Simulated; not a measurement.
# Ba2LaSO6, r2SCAN with spin-orbit coupling: a self-consistent calculation at fixed positions

Program: an electronic-structure code (development build), plane waves with its own PAW datasets. The cell is a known structure type with other elements put in, then strained and with its atoms displaced. It was generated, and needn't be a real material.

## Input

Lengths are in Å, energies in eV and positions fractional. Keys for the starting density, mixing and convergence are left out.

```yaml
crystal:
  lattice:
    - [1.73261, 2.999561, 4.90602]
    - [1.765221, -3.043864, 4.921736]
    - [3.576709, -0.006044, -4.941833]
  atoms:
    - { symbol: Ba, position: [0.252733, 0.248596, 0.791235] }
    - { symbol: Ba, position: [0.774425, 0.76488, 0.283944] }
    - { symbol: La, position: [0.980106, 0.003401, 0.99661] }
    - { symbol: S, position: [0.469163, 0.538276, 0.469806] }
    - { symbol: O, position: [0.307637, 0.262179, 0.361511] }
    - { symbol: O, position: [0.699386, 0.682609, 0.639657] }
    - { symbol: O, position: [0.267859, 0.73662, 0.720457] }
    - { symbol: O, position: [0.2011, 0.772364, 0.262395] }
    - { symbol: O, position: [0.747237, 0.23914, 0.308608] }
    - { symbol: O, position: [0.790697, 0.237008, 0.755962] }
kpoints:
  mp_grid: { grid: [4, 4, 4], shift: [0.0, 0.0, 0.0] }
magnetization:
  noncollinear: true
  spin_orbit: true
scf:
  occupations: { method: methfessel_paxton, width: 0.0733 }
hamiltonian:
  pseudopotentials: { kind: paw_fr }
  xc: r2scan
basis:
  ecutwfc: 500
```

## Result

- Free energy: -22474.2543 eV per cell, -2247.4254 eV per atom (its zero depends on the PAW datasets)
- Energy extrapolated to zero smearing: -22474.2532 eV per cell
- Valence electrons: 73
- k-points at the start of the run: 36
- Spin: spinor wavefunctions, with every site's spin moment under 0.01 μB

Electrons near each atom are the smooth valence density's integral over a sphere (radii in Å: Ba 1.40, La 1.40, S 1.32, O 0.95). The spheres may overlap, only waves up to 11 Å⁻¹ are summed, and the values aren't ionic charges.

| Atom | Electrons |
|---|---|
| Ba 1 | 7.33 |
| Ba 2 | 7.36 |
| La 3 | 8.61 |
| S 4 | 5.99 |
| O 5 | 5.57 |
| O 6 | 5.80 |
| O 7 | 5.61 |
| O 8 | 5.70 |
| O 9 | 5.62 |
| O 10 | 5.68 |

Long-wave Fourier components of the smooth valence density, as its integral over the cell times exp(-iG·r), in electrons:

| h k l | d, Å | Re | Im |
|---|---|---|---|
| 0 0 1 | 5.027 | -6.81 | -0.37 |
| 0 1 0 | 4.971 | 2.45 | 0.01 |
| 1 1 -1 | 4.923 | -3.02 | 0.68 |
| 1 0 0 | 4.917 | 2.76 | 0.27 |
| 1 1 0 | 4.298 | 11.4 | 0.89 |
| 1 0 -1 | 4.296 | 9.04 | -0.76 |
| 0 1 -1 | 4.289 | 7.69 | -0.79 |
| 0 1 1 | 3.075 | 8.44 | -3.60 |
| 1 1 -2 | 3.049 | 2.71 | 0.08 |
| 1 0 1 | 3.047 | 8.29 | -1.50 |
| 1 2 -1 | 3.025 | 3.76 | -1.79 |
| 1 -1 0 | 3.022 | 4.50 | 0.21 |
| 2 1 -1 | 3.003 | 3.95 | -0.22 |
| 1 0 -2 | 2.616 | -3.93 | 0.72 |

A later search on this cell and these settings reached a lower state, so the state above isn't the ground state.
